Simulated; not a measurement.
# RbZn4P3, PBE: a self-consistent calculation at fixed positions

Program: an electronic-structure code (development build), plane waves with its own PAW datasets. The cell is strained, with displaced atoms. It was generated, and needn't be a real material.

## Input

Lengths are in Å, energies in eV and positions fractional. Keys for the starting density, mixing and convergence are left out.

```yaml
crystal:
  lattice:
    - [4.080385, -0.161735, -0.014702]
    - [-0.161735, 4.165507, 0.039474]
    - [-0.036467, 0.097914, 9.898546]
  atoms:
    - { symbol: Rb, position: [0.03678, 0.025197, 0.500688] }
    - { symbol: Zn, position: [0.038882, 0.499877, 0.155107] }
    - { symbol: Zn, position: [0.507372, 0.036412, 0.146856] }
    - { symbol: Zn, position: [0.999835, 0.487858, 0.829339] }
    - { symbol: Zn, position: [0.49627, 0.001835, 0.835205] }
    - { symbol: P, position: [0.525745, 0.50493, 0.286259] }
    - { symbol: P, position: [0.49641, 0.511362, 0.714241] }
    - { symbol: P, position: [0.012537, 0.98943, 0.9991] }
kpoints:
  mp_grid: { grid: [5, 4, 2], shift: [0.0, 0.0, 0.5] }
magnetization:
  spin_polarized: false
scf:
  occupations: { method: fermi_dirac }
  lower_state_search: "off"
hamiltonian:
  pseudopotentials: { kind: paw }
  xc: pbe
basis:
  ecutwfc: 420
```

## Result

- Free energy: -18812.7003 eV per cell, -2351.5875 eV per atom (its zero depends on the PAW datasets)
- Energy extrapolated to zero smearing: -18812.6903 eV per cell
- Valence electrons: 72
- k-points at the start of the run: 20
- Spin: not polarised

Electrons near each atom are the smooth valence density's integral over a sphere (radii in Å: Rb 1.40, Zn 1.40, P 1.39). The spheres may overlap, only waves up to 11 Å⁻¹ are summed, and the values aren't ionic charges.

| Atom | Electrons |
|---|---|
| Rb 1 | 7.45 |
| Zn 2 | 11.33 |
| Zn 3 | 11.31 |
| Zn 4 | 11.37 |
| Zn 5 | 11.34 |
| P 6 | 4.53 |
| P 7 | 4.64 |
| P 8 | 4.63 |

Long-wave Fourier components of the smooth valence density, as its integral over the cell times exp(-iG·r), in electrons:

| h k l | d, Å | Re | Im |
|---|---|---|---|
| 0 0 1 | 9.897 | 19.1 | 1.34 |
| 0 0 2 | 4.949 | -13.5 | -1.78 |
| 0 1 0 | 4.155 | 2.26 | -3.46 |
| 1 0 0 | 4.071 | 2.15 | -3.22 |
| 0 1 1 | 3.857 | -1.85 | -0.34 |
| 0 1 -1 | 3.806 | 0.35 | -1.09 |
| 1 0 -1 | 3.773 | -1.25 | -0.31 |
| 1 0 1 | 3.757 | -2.95 | -0.09 |
| 0 0 3 | 3.299 | -34.2 | -5.38 |
| 0 1 2 | 3.212 | 10.5 | 0.46 |
| 1 0 -2 | 3.153 | 10.1 | -0.85 |
| 0 1 -2 | 3.153 | 12.6 | -0.07 |
| 1 0 2 | 3.134 | 6.95 | -0.46 |
| 1 -1 0 | 3.029 | -23.5 | 0.20 |

This state isn't known to be the ground state.
